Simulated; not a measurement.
# BaGaHSn, r2SCAN: a self-consistent calculation at fixed positions

Program: an electronic-structure code (development build), plane waves with its own PAW datasets. The cell matches entry 4124016 of the Crystallography Open Database, at 1.046 times its volume per atom.

## Input

Lengths are in Å, energies in eV and positions fractional. Keys for the starting density, mixing and convergence are left out.

```yaml
crystal:
  lattice:
    - [4.628398, 0.0, 0.0]
    - [-2.314199, 4.00831, 0.0]
    - [0.0, 0.0, 5.378647]
  atoms:
    - { symbol: Ba, position: [0.0, 0.0, 0.0] }
    - { symbol: Ga, position: [0.6667, 0.3333, 0.5509] }
    - { symbol: H, position: [0.6667, 0.3333, 0.8737] }
    - { symbol: Sn, position: [0.3333, 0.6667, 0.4424] }
kpoints:
  mp_grid: { grid: [5, 5, 4], shift: [0.0, 0.0, 0.5] }
magnetization:
  spin_polarized: false
scf:
  occupations: { method: methfessel_paxton, width: 0.0495 }
  lower_state_search: "off"
hamiltonian:
  pseudopotentials: { kind: paw }
  xc: r2scan
basis:
  ecutwfc: 500
```

## Result

- Free energy: -15811.7347 eV per cell, -3952.9337 eV per atom (its zero depends on the PAW datasets)
- Energy extrapolated to zero smearing: -15811.7347 eV per cell
- Valence electrons: 38
- k-points at the start of the run: 30
- Spin: not polarised

Electrons near each atom are the smooth valence density's integral over a sphere (radii in Å: Ba 1.40, Ga 1.40, H 0.66, Sn 1.40). The spheres may overlap, only waves up to 11 Å⁻¹ are summed, and the values aren't ionic charges.

| Atom | Electrons |
|---|---|
| Ba 1 | 7.34 |
| Ga 2 | 12.07 |
| H 3 | 0.66 |
| Sn 4 | 12.36 |

Long-wave Fourier components of the smooth valence density, as its integral over the cell times exp(-iG·r), in electrons:

| h k l | d, Å | Re | Im |
|---|---|---|---|
| 0 0 1 | 5.379 | -14.2 | 0.11 |
| 1 -1 0 | 4.008 | -5.59 | -0.93 |
| 1 0 0 | 4.008 | -5.58 | 0.93 |
| 0 1 0 | 4.008 | -5.58 | -0.93 |
| 1 -1 1 | 3.214 | 17.8 | 0.09 |
| 1 -1 -1 | 3.214 | 6.35 | 0.48 |
| 0 1 1 | 3.214 | 17.8 | 0.09 |
| 0 1 -1 | 3.214 | 6.33 | 0.48 |
| 1 0 1 | 3.214 | 6.33 | -0.48 |
| 1 0 -1 | 3.214 | 17.8 | -0.09 |
| 0 0 2 | 2.689 | 15.0 | 0.43 |
| 1 -2 0 | 2.314 | 16.3 | 0.00 |
| 2 -1 0 | 2.314 | 16.3 | 0.00 |
| 1 1 0 | 2.314 | 16.3 | 0.00 |

This state isn't known to be the ground state.
